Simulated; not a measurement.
# NaBa2ReO6, a composed functional: a self-consistent calculation at fixed positions

Program: an electronic-structure code (development build), plane waves with its own PAW datasets. The cell is strained, with displaced atoms. It was generated, and needn't be a real material.

## Input

Lengths are in Å, energies in eV and positions fractional. Keys for the starting density, mixing and convergence are left out.

```yaml
crystal:
  lattice:
    - [-0.027865, 4.209066, 4.214425]
    - [4.200481, -0.019669, 4.206229]
    - [4.101643, 4.102031, 0.079169]
  atoms:
    - { symbol: Na, position: [0.511703, 0.501057, 0.498551] }
    - { symbol: Ba, position: [0.236326, 0.275411, 0.254578] }
    - { symbol: Ba, position: [0.731307, 0.760707, 0.764497] }
    - { symbol: Re, position: [0.990129, 0.991012, 0.998832] }
    - { symbol: O, position: [0.794029, 0.211566, 0.207387] }
    - { symbol: O, position: [0.233895, 0.761857, 0.240863] }
    - { symbol: O, position: [0.226732, 0.776549, 0.758346] }
    - { symbol: O, position: [0.766809, 0.231874, 0.798675] }
    - { symbol: O, position: [0.217032, 0.221264, 0.771776] }
    - { symbol: O, position: [0.770256, 0.788228, 0.208334] }
kpoints:
  mp_grid: { grid: [4, 4, 4], shift: [0.0, 0.5, 0.0] }
magnetization:
  spin_polarized: false
scf:
  occupations: { method: fermi_dirac }
  lower_state_search: "off"
hamiltonian:
  pseudopotentials: { kind: paw }
  xc:
    exchange: { pbe: { weight: 1.0, kappa: 1.285, mu: 0.1012 } }
    correlation: pbesol
basis:
  ecutwfc: 420
```

## Result

- Free energy: -27221.6475 eV per cell, -2722.1647 eV per atom (its zero depends on the PAW datasets)
- Energy extrapolated to zero smearing: -27221.6475 eV per cell
- Valence electrons: 80
- k-points at the start of the run: 32
- Spin: not polarised

Electrons near each atom are the smooth valence density's integral over a sphere (radii in Å: Na 1.40, Ba 1.40, Re 1.40, O 0.95). The spheres may overlap, only waves up to 11 Å⁻¹ are summed, and the values aren't ionic charges.

| Atom | Electrons |
|---|---|
| Na 1 | 8.60 |
| Ba 2 | 7.35 |
| Ba 3 | 7.34 |
| Re 4 | 15.54 |
| O 5 | 5.77 |
| O 6 | 5.62 |
| O 7 | 5.69 |
| O 8 | 5.79 |
| O 9 | 5.69 |
| O 10 | 5.80 |

Long-wave Fourier components of the smooth valence density, as its integral over the cell times exp(-iG·r), in electrons:

| h k l | d, Å | Re | Im |
|---|---|---|---|
| 1 0 0 | 4.866 | 8.55 | 0.97 |
| 0 1 0 | 4.853 | 8.42 | 0.82 |
| 1 1 1 | 4.823 | 9.43 | 1.84 |
| 0 0 1 | 4.702 | 9.53 | 0.08 |
| 1 1 0 | 4.170 | 18.2 | 0.55 |
| 1 0 1 | 4.163 | 17.8 | 2.59 |
| 0 1 1 | 4.163 | 18.3 | 0.40 |
| 1 -1 0 | 2.990 | 13.2 | 2.74 |
| 2 1 1 | 2.978 | 13.1 | 0.83 |
| 1 2 1 | 2.972 | 13.2 | -2.46 |
| 1 0 -1 | 2.921 | 13.1 | 3.62 |
| 0 1 -1 | 2.915 | 13.0 | -1.17 |
| 1 1 2 | 2.900 | 13.0 | 1.29 |
| 2 0 1 | 2.543 | 0.49 | 2.24 |

This state isn't known to be the ground state.
